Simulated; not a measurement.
# SnErAu, PBE: a self-consistent calculation at fixed positions

Program: an electronic-structure code (development build), plane waves with its own PAW datasets. The cell matches entry 1510129 of the Crystallography Open Database, at 1.026 times its volume per atom.

## Input

Lengths are in Å, energies in eV and positions fractional. Keys for the starting density, mixing and convergence are left out.

```yaml
crystal:
  lattice:
    - [0.0, 3.331426, 3.331426]
    - [3.331426, 0.0, 3.331426]
    - [3.331426, 3.331426, 0.0]
  atoms:
    - { symbol: Sn, position: [0.0, 0.0, 0.0] }
    - { symbol: Er, position: [0.5, 0.5, 0.5] }
    - { symbol: Au, position: [0.25, 0.25, 0.25] }
kpoints:
  mp_grid: { grid: [5, 5, 5], shift: [0.0, 0.0, 0.0] }
magnetization:
  spin_polarized: false
scf:
  occupations: { method: fermi_dirac }
  lower_state_search: "off"
hamiltonian:
  pseudopotentials: { kind: paw }
  xc: pbe
basis:
  ecutwfc: 420
```

## Result

- Free energy: -31261.8139 eV per cell, -10420.6046 eV per atom (its zero depends on the PAW datasets)
- Energy extrapolated to zero smearing: -31261.5138 eV per cell
- Valence electrons: 55
- k-points at the start of the run: 10
- Spin: not polarised

Electrons near each atom are the smooth valence density's integral over a sphere (radii in Å: Sn 1.40, Er 1.40, Au 1.40). The spheres may overlap, only waves up to 11 Å⁻¹ are summed, and the values aren't ionic charges.

| Atom | Electrons |
|---|---|
| Sn 1 | 12.31 |
| Er 2 | 20.05 |
| Au 3 | 18.03 |

Long-wave Fourier components of the smooth valence density, as its integral over the cell times exp(-iG·r), in electrons:

| h k l | d, Å | Re | Im |
|---|---|---|---|
| 0 0 1 | 3.847 | -6.85 | -14.0 |
| 0 1 0 | 3.847 | -6.85 | -14.0 |
| 1 0 0 | 3.847 | -6.85 | -14.0 |
| 1 1 1 | 3.847 | -6.85 | 14.0 |
| 0 1 1 | 3.331 | 11.6 | 0.00 |
| 1 0 1 | 3.331 | 11.6 | 0.00 |
| 1 1 0 | 3.331 | 11.6 | 0.00 |
| 0 1 -1 | 2.356 | 27.4 | 0.00 |
| 1 0 -1 | 2.356 | 27.4 | 0.00 |
| 1 1 2 | 2.356 | 27.4 | 0.00 |
| 1 2 1 | 2.356 | 27.4 | 0.00 |
| 1 -1 0 | 2.356 | 27.4 | 0.00 |
| 2 1 1 | 2.356 | 27.4 | 0.00 |
| 0 1 2 | 2.009 | -5.11 | 6.97 |

This state isn't known to be the ground state.
